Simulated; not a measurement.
# Na3F3O3Mo, PBE: a self-consistent calculation at fixed positions

Program: an electronic-structure code (development build), plane waves with its own PAW datasets. The cell is strained, with displaced atoms. It was generated, and needn't be a real material.

## Input

Lengths are in Å, energies in eV and positions fractional. Keys for the starting density, mixing and convergence are left out.

```yaml
crystal:
  lattice:
    - [-0.005771, -3.252922, 4.635898]
    - [2.740022, -1.745376, -4.643201]
    - [5.872275, -0.003093, -0.009437]
  atoms:
    - { symbol: Na, position: [0.245576, 0.456526, 0.335913] }
    - { symbol: F, position: [0.822665, 0.960166, 0.684968] }
    - { symbol: F, position: [0.361408, 0.182385, 0.68211] }
    - { symbol: F, position: [0.123626, 0.478138, 0.698969] }
    - { symbol: O, position: [0.240682, 0.136546, 0.159715] }
    - { symbol: O, position: [0.698587, 0.944228, 0.17141] }
    - { symbol: O, position: [0.89901, 0.58466, 0.162138] }
    - { symbol: Mo, position: [0.007869, 0.015429, 0.99623], spin: 2.0 }
    - { symbol: Na, position: [0.716541, 0.475964, 0.798586] }
    - { symbol: Na, position: [0.513396, 0.034172, 0.464421] }
kpoints:
  mp_grid: { grid: [4, 5, 4], shift: [0.5, 0.5, 0.0] }
magnetization:
  spin_polarized: true
scf:
  occupations: { method: methfessel_paxton, width: 0.0196 }
hamiltonian:
  pseudopotentials: { kind: paw }
  xc: pbe
basis:
  ecutwfc: 420
```

## Result

- Free energy: -13550.9309 eV per cell, -1355.0931 eV per atom (its zero depends on the PAW datasets)
- Energy extrapolated to zero smearing: -13550.9309 eV per cell
- Valence electrons: 80
- k-points at the start of the run: 40
- Spin: collinear, with every site's spin moment under 0.01 μB

Electrons near each atom are the smooth valence density's integral over a sphere (radii in Å: Na 1.40, F 0.96, O 0.95, Mo 1.40). The spheres may overlap, only waves up to 11 Å⁻¹ are summed, and the values aren't ionic charges.

| Atom | Electrons |
|---|---|
| Na 1 | 8.39 |
| F 2 | 6.73 |
| F 3 | 6.73 |
| F 4 | 6.73 |
| O 5 | 5.80 |
| O 6 | 5.70 |
| O 7 | 5.64 |
| Mo 8 | 13.94 |
| Na 9 | 8.34 |
| Na 10 | 8.43 |

Long-wave Fourier components of the smooth valence density, as its integral over the cell times exp(-iG·r), in electrons:

| h k l | d, Å | Re | Im |
|---|---|---|---|
| 0 0 1 | 4.878 | 2.42 | 3.10 |
| 1 0 0 | 4.676 | 7.52 | -0.63 |
| 0 1 1 | 4.665 | 8.95 | -0.12 |
| 1 -1 0 | 4.638 | 10.3 | 0.56 |
| 0 1 0 | 4.092 | 8.54 | -10.1 |
| 1 -1 -1 | 4.077 | 8.64 | -8.82 |
| 1 0 1 | 4.071 | 9.78 | 8.06 |
| 1 0 -1 | 2.947 | 20.5 | 5.72 |
| 0 1 2 | 2.933 | 18.7 | -9.20 |
| 1 -1 1 | 2.925 | 19.0 | -5.38 |
| 1 1 1 | 2.849 | 15.1 | -5.61 |
| 1 -2 -1 | 2.833 | 14.9 | 1.09 |
| 2 -1 0 | 2.832 | 13.9 | 3.14 |
| 0 1 -1 | 2.519 | -1.52 | 5.88 |

This state isn't known to be the ground state.
